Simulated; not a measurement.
# AsSn6Ba2Sr, a composed functional: a self-consistent calculation at fixed positions

Program: an electronic-structure code (development build), plane waves with its own PAW datasets. The cell is a known structure type with other elements put in, at an estimated volume. It was generated, and needn't be a real material.

## Input

Lengths are in Å, energies in eV and positions fractional. Keys for the starting density, mixing and convergence are left out.

```yaml
crystal:
  lattice:
    - [7.251835, 0.0, 0.0]
    - [3.573175, 6.310432, 0.0]
    - [3.573175, 2.08298, 5.956735]
  atoms:
    - { symbol: As, position: [0.5, 0.5, 0.5] }
    - { symbol: Sn, position: [0.7222, 0.7222, 0.2747] }
    - { symbol: Sn, position: [0.2747, 0.7222, 0.7222] }
    - { symbol: Sn, position: [0.7222, 0.2747, 0.7222] }
    - { symbol: Sn, position: [0.2778, 0.2778, 0.7253] }
    - { symbol: Sn, position: [0.2778, 0.7253, 0.2778] }
    - { symbol: Sn, position: [0.7253, 0.2778, 0.2778] }
    - { symbol: Ba, position: [0.2505, 0.2505, 0.2505] }
    - { symbol: Ba, position: [0.7495, 0.7495, 0.7495] }
    - { symbol: Sr, position: [0.0, 0.0, 0.0] }
kpoints:
  mp_grid: { grid: [2, 2, 2], shift: [0, 0, 0] }
magnetization:
  spin_polarized: false
scf:
  occupations: { method: methfessel_paxton, width: 0.0765 }
hamiltonian:
  pseudopotentials: { kind: paw }
  xc: { preset: r2scan0, exx: 0.314 }
basis:
  ecutwfc: 500
```

## Result

The hybrid ran on the mesh above. Its free energy and density were then corrected to a 3×3×3 mesh, by adding the change that an r2SCAN run showed between the two meshes.

- Free energy: -56571.7389 eV per cell, -5657.1739 eV per atom (its zero depends on the PAW datasets)
- Valence electrons: 129
- k-points at the start of the run: 4
- Spin: not polarised

Electrons near each atom are the smooth valence density's integral over a sphere (radii in Å: As 1.40, Sn 1.40, Ba 1.40, Sr 1.40). The spheres may overlap, only waves up to 11 Å⁻¹ are summed, and the values aren't ionic charges.

| Atom | Electrons |
|---|---|
| As 1 | 15.64 |
| Sn 2 | 12.50 |
| Sn 3 | 12.50 |
| Sn 4 | 12.50 |
| Sn 5 | 12.50 |
| Sn 6 | 12.50 |
| Sn 7 | 12.50 |
| Ba 8 | 7.38 |
| Ba 9 | 7.38 |
| Sr 10 | 8.37 |

Long-wave Fourier components of the smooth valence density, as its integral over the cell times exp(-iG·r), in electrons:

| h k l | d, Å | Re | Im |
|---|---|---|---|
| 0 0 1 | 5.957 | -17.3 | 0.00 |
| 0 1 0 | 5.957 | -17.3 | 0.00 |
| 1 0 0 | 5.957 | -17.3 | 0.00 |
| 1 1 1 | 5.899 | -18.9 | 0.00 |
| 0 1 1 | 5.146 | 30.9 | 0.00 |
| 1 0 1 | 5.146 | 30.9 | 0.00 |
| 1 1 0 | 5.146 | 30.9 | 0.00 |
| 0 1 -1 | 3.652 | 9.05 | 0.00 |
| 1 0 -1 | 3.652 | 9.05 | 0.00 |
| 1 -1 0 | 3.652 | 9.05 | 0.00 |
| 1 1 2 | 3.626 | 9.54 | 0.00 |
| 1 2 1 | 3.626 | 9.54 | 0.00 |
| 2 1 1 | 3.626 | 9.54 | 0.00 |
| 1 1 -1 | 3.114 | -2.74 | 0.00 |

This state isn't known to be the ground state.
